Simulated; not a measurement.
# Te2K2F2, PBE: a self-consistent calculation at fixed positions

Program: an electronic-structure code (development build), plane waves with its own PAW datasets. The cell is a known structure type with other elements put in, at an estimated volume. It was generated, and needn't be a real material.

## Input

Lengths are in Å, energies in eV and positions fractional. Keys for the starting density, mixing and convergence are left out.

```yaml
crystal:
  lattice:
    - [2.184645, 3.783913, 0.0]
    - [-2.184645, 3.783913, 0.0]
    - [0.0, 0.0, 9.747631]
  atoms:
    - { symbol: Te, position: [0.3333, 0.3334, 0.75] }
    - { symbol: Te, position: [0.6666, 0.6667, 0.25] }
    - { symbol: K, position: [0.0, 0.0, 0.0] }
    - { symbol: K, position: [0.0, 0.0, 0.5] }
    - { symbol: F, position: [0.3333, 0.3334, 0.25] }
    - { symbol: F, position: [0.6666, 0.6667, 0.75] }
kpoints:
  mp_grid: { grid: [5, 5, 2], shift: [0.0, 0.0, 0.0] }
magnetization:
  spin_polarized: false
scf:
  occupations: { method: fermi_dirac }
  lower_state_search: "off"
hamiltonian:
  pseudopotentials: { kind: paw }
  xc: pbe
basis:
  ecutwfc: 420
```

## Result

- Free energy: -18652.4362 eV per cell, -3108.7394 eV per atom (its zero depends on the PAW datasets)
- Energy extrapolated to zero smearing: -18652.4064 eV per cell
- Valence electrons: 64
- k-points at the start of the run: 18
- Spin: not polarised

Electrons near each atom are the smooth valence density's integral over a sphere (radii in Å: Te 1.40, K 1.40, F 0.96). The spheres may overlap, only waves up to 11 Å⁻¹ are summed, and the values aren't ionic charges.

| Atom | Electrons |
|---|---|
| Te 1 | 13.94 |
| Te 2 | 13.94 |
| K 3 | 7.84 |
| K 4 | 7.84 |
| F 5 | 6.59 |
| F 6 | 6.59 |

Long-wave Fourier components of the smooth valence density, as its integral over the cell times exp(-iG·r), in electrons:

| h k l | d, Å | Re | Im |
|---|---|---|---|
| 0 0 2 | 4.874 | -24.5 | 0.00 |
| 0 1 0 | 3.784 | -5.20 | 0.01 |
| 1 0 0 | 3.784 | -5.20 | -0.01 |
| 1 1 0 | 3.784 | -5.19 | 0.00 |
| 0 1 1 | 3.527 | 8.32 | 0.00 |
| 0 1 -1 | 3.527 | -8.32 | 0.00 |
| 1 0 1 | 3.527 | 8.32 | 0.00 |
| 1 0 -1 | 3.527 | -8.32 | 0.00 |
| 1 1 1 | 3.527 | -8.32 | 0.00 |
| 1 1 -1 | 3.527 | 8.32 | 0.00 |
| 0 1 2 | 2.989 | 24.8 | 0.00 |
| 0 1 -2 | 2.989 | 24.8 | 0.00 |
| 1 0 2 | 2.989 | 24.8 | 0.00 |
| 1 0 -2 | 2.989 | 24.8 | 0.00 |

This state isn't known to be the ground state.
